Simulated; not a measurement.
# Sc7Ru7, PBE: a self-consistent calculation at fixed positions

Program: an electronic-structure code (development build), plane waves with its own PAW datasets. The cell is a slab in vacuum. It was generated, and needn't be a real material.

## Input

Lengths are in Å, energies in eV and positions fractional. Keys for the starting density, mixing and convergence are left out.

```yaml
crystal:
  lattice:
    - [3.280957, 0.0, 0.0]
    - [0.001576, -3.273696, 0.0]
    - [0.0, 0.0, 30.62493]
  atoms:
    - { symbol: Sc, position: [0.54136, 0.513757, 0.083591] }
    - { symbol: Sc, position: [0.49362, 0.492842, 0.187192] }
    - { symbol: Sc, position: [0.475355, 0.507024, 0.295229] }
    - { symbol: Sc, position: [0.496145, 0.472357, 0.404074] }
    - { symbol: Sc, position: [0.47213, 0.444759, 0.506671] }
    - { symbol: Sc, position: [0.523595, 0.493036, 0.616447] }
    - { symbol: Sc, position: [0.467974, 0.462508, 0.729913] }
    - { symbol: Ru, position: [0.003236, 0.010016, 0.031408] }
    - { symbol: Ru, position: [0.982128, 0.977983, 0.133747] }
    - { symbol: Ru, position: [0.962636, 0.984619, 0.242865] }
    - { symbol: Ru, position: [0.978747, 0.984716, 0.351868] }
    - { symbol: Ru, position: [0.954661, 0.050394, 0.454308] }
    - { symbol: Ru, position: [0.963662, 0.979727, 0.563248] }
    - { symbol: Ru, position: [0.956456, 0.980999, 0.67607] }
kpoints:
  mp_grid: { grid: [6, 6, 1], shift: [0.0, 0.5, 0.0] }
magnetization:
  spin_polarized: false
scf:
  occupations: { method: fermi_dirac }
  lower_state_search: "off"
hamiltonian:
  pseudopotentials: { kind: paw }
  xc: pbe
basis:
  ecutwfc: 420
```

## Result

- Free energy: -56104.6322 eV per cell, -4007.4737 eV per atom (its zero depends on the PAW datasets)
- Energy extrapolated to zero smearing: -56104.3745 eV per cell
- Valence electrons: 189
- k-points at the start of the run: 18
- Spin: not polarised

Electrons near each atom are the smooth valence density's integral over a sphere (radii in Å: Sc 1.40, Ru 1.40). The spheres may overlap, only waves up to 11 Å⁻¹ are summed, and the values aren't ionic charges.

| Atom | Electrons |
|---|---|
| Sc 1 | 9.81 |
| Sc 2 | 9.70 |
| Sc 3 | 9.70 |
| Sc 4 | 9.85 |
| Sc 5 | 9.76 |
| Sc 6 | 9.66 |
| Sc 7 | 9.50 |
| Ru 8 | 14.81 |
| Ru 9 | 15.12 |
| Ru 10 | 15.06 |
| Ru 11 | 15.06 |
| Ru 12 | 15.18 |
| Ru 13 | 15.05 |
| Ru 14 | 14.99 |

Long-wave Fourier components of the smooth valence density, as its integral over the cell times exp(-iG·r), in electrons:

| h k l | d, Å | Re | Im |
|---|---|---|---|
| 0 0 1 | 30.625 | -38.5 | -41.4 |
| 0 0 2 | 15.312 | 1.47 | -38.6 |
| 0 0 3 | 10.208 | 12.2 | -17.2 |
| 0 0 4 | 7.656 | 0.14 | 0.22 |
| 0 0 5 | 6.125 | -7.89 | -8.58 |
| 0 0 6 | 5.104 | -2.33 | -13.9 |
| 0 0 7 | 4.375 | 10.1 | -2.65 |
| 0 0 8 | 3.828 | -0.73 | 1.45 |
| 0 0 9 | 3.403 | 7.62 | -23.7 |
| 1 0 0 | 3.281 | 24.7 | 11.8 |
| 0 1 0 | 3.274 | 25.4 | -2.68 |
| 1 0 1 | 3.262 | 1.58 | -13.4 |
| 1 0 -1 | 3.262 | -2.41 | 5.48 |
| 0 1 1 | 3.255 | 0.51 | -4.00 |

This state isn't known to be the ground state.
